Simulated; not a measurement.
# CaMg2Ga2, r2SCAN: a self-consistent calculation at fixed positions

Program: an electronic-structure code (development build), plane waves with its own PAW datasets. The cell is a known structure type with other elements put in, then strained and with its atoms displaced. It was generated, and needn't be a real material.

## Input

Lengths are in Å, energies in eV and positions fractional. Keys for the starting density, mixing and convergence are left out.

```yaml
crystal:
  lattice:
    - [4.265112, -0.089584, -0.067137]
    - [-2.210138, 3.674991, 0.019655]
    - [-0.109206, -0.026134, 6.908926]
  atoms:
    - { symbol: Ca, position: [0.977314, 0.917412, 0.009698] }
    - { symbol: Mg, position: [0.341903, 0.668498, 0.645014] }
    - { symbol: Mg, position: [0.674808, 0.336685, 0.374239] }
    - { symbol: Ga, position: [0.304238, 0.685511, 0.265206] }
    - { symbol: Ga, position: [0.661465, 0.375643, 0.779951] }
kpoints:
  mp_grid: { grid: [5, 5, 3], shift: [0.0, 0.0, 0.0] }
magnetization:
  spin_polarized: false
scf:
  occupations: { method: fermi_dirac }
  lower_state_search: "off"
hamiltonian:
  pseudopotentials: { kind: paw }
  xc: r2scan
basis:
  ecutwfc: 500
```

## Result

- Free energy: -13254.1557 eV per cell, -2650.8311 eV per atom (its zero depends on the PAW datasets)
- Energy extrapolated to zero smearing: -13254.1063 eV per cell
- Valence electrons: 56
- k-points at the start of the run: 38
- Spin: not polarised

Electrons near each atom are the smooth valence density's integral over a sphere (radii in Å: Ca 1.40, Mg 1.40, Ga 1.40). The spheres may overlap, only waves up to 11 Å⁻¹ are summed, and the values aren't ionic charges.

| Atom | Electrons |
|---|---|
| Ca 1 | 8.58 |
| Mg 2 | 9.14 |
| Mg 3 | 9.15 |
| Ga 4 | 12.22 |
| Ga 5 | 12.19 |

Long-wave Fourier components of the smooth valence density, as its integral over the cell times exp(-iG·r), in electrons:

| h k l | d, Å | Re | Im |
|---|---|---|---|
| 0 0 1 | 6.906 | -2.29 | 0.04 |
| 1 -1 0 | 3.744 | -11.3 | -5.17 |
| 0 1 0 | 3.628 | -13.2 | 5.54 |
| 1 0 0 | 3.608 | -9.89 | 0.38 |
| 0 0 2 | 3.453 | -14.5 | 4.96 |
| 1 -1 -1 | 3.324 | 4.84 | -8.88 |
| 1 -1 1 | 3.260 | 16.4 | 0.52 |
| 1 0 -1 | 3.239 | 17.3 | 5.31 |
| 0 1 -1 | 3.223 | 3.17 | 4.70 |
| 0 1 1 | 3.200 | 14.8 | -2.04 |
| 1 0 1 | 3.157 | 2.67 | -0.55 |
| 1 -1 -2 | 2.569 | 0.04 | 1.74 |
| 1 0 -2 | 2.534 | 24.4 | 5.28 |
| 0 1 -2 | 2.512 | 1.46 | 2.47 |

This state isn't known to be the ground state.
